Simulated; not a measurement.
# CaSb2Si2, a composed functional: a self-consistent calculation at fixed positions

Program: an electronic-structure code (development build), plane waves with its own PAW datasets. The cell is a known structure type with other elements put in, at an estimated volume. It was generated, and needn't be a real material.

## Input

Lengths are in Å, energies in eV and positions fractional. Keys for the starting density, mixing and convergence are left out.

```yaml
crystal:
  lattice:
    - [0.0, 4.645368, 0.0]
    - [4.645368, 0.0, 0.0]
    - [2.322684, 2.322684, -5.387337]
  atoms:
    - { symbol: Ca, position: [0.0, 0.0, 0.0] }
    - { symbol: Sb, position: [0.75, 0.25, 0.5] }
    - { symbol: Sb, position: [0.25, 0.75, 0.5] }
    - { symbol: Si, position: [0.362, 0.362, 0.276] }
    - { symbol: Si, position: [0.638, 0.638, 0.724] }
kpoints:
  mp_grid: { grid: [3, 3, 2], shift: [0, 0, 0] }
magnetization:
  spin_polarized: false
scf:
  occupations: { method: fermi_dirac }
hamiltonian:
  pseudopotentials: { kind: paw }
  xc: { exchange: pbesol, correlation: pbesol, exx: { coeff: 0.143 } }
basis:
  ecutwfc: 420
```

## Result

The hybrid ran on the mesh above. Its free energy and density were then corrected to a 4×4×4 mesh, by adding the change that a PBEsol run showed between the two meshes.

- Free energy: -15889.8472 eV per cell, -3177.9694 eV per atom (its zero depends on the PAW datasets)
- Valence electrons: 48
- k-points at the start of the run: 8
- Spin: not polarised

Electrons near each atom are the smooth valence density's integral over a sphere (radii in Å: Ca 1.40, Sb 1.40, Si 1.40). The spheres may overlap, only waves up to 11 Å⁻¹ are summed, and the values aren't ionic charges.

| Atom | Electrons |
|---|---|
| Ca 1 | 8.30 |
| Sb 2 | 13.33 |
| Sb 3 | 13.33 |
| Si 4 | 3.38 |
| Si 5 | 3.38 |

Long-wave Fourier components of the smooth valence density, as its integral over the cell times exp(-iG·r), in electrons:

| h k l | d, Å | Re | Im |
|---|---|---|---|
| 0 0 1 | 5.387 | -17.9 | 0.00 |
| 0 1 0 | 4.266 | 4.25 | 0.00 |
| 0 1 1 | 4.266 | 4.25 | 0.00 |
| 1 0 0 | 4.266 | 4.25 | 0.00 |
| 1 0 1 | 4.266 | 4.25 | 0.00 |
| 1 1 1 | 3.285 | -10.4 | 0.00 |
| 1 -1 0 | 3.285 | -10.4 | 0.00 |
| 0 1 2 | 2.841 | 6.79 | 0.00 |
| 0 1 -1 | 2.841 | 6.79 | 0.00 |
| 1 0 2 | 2.841 | 6.79 | 0.00 |
| 1 0 -1 | 2.841 | 6.79 | 0.00 |
| 1 1 0 | 2.805 | 21.6 | 0.00 |
| 1 1 2 | 2.805 | 21.6 | 0.00 |
| 1 -1 1 | 2.805 | 21.6 | 0.00 |

This state isn't known to be the ground state.
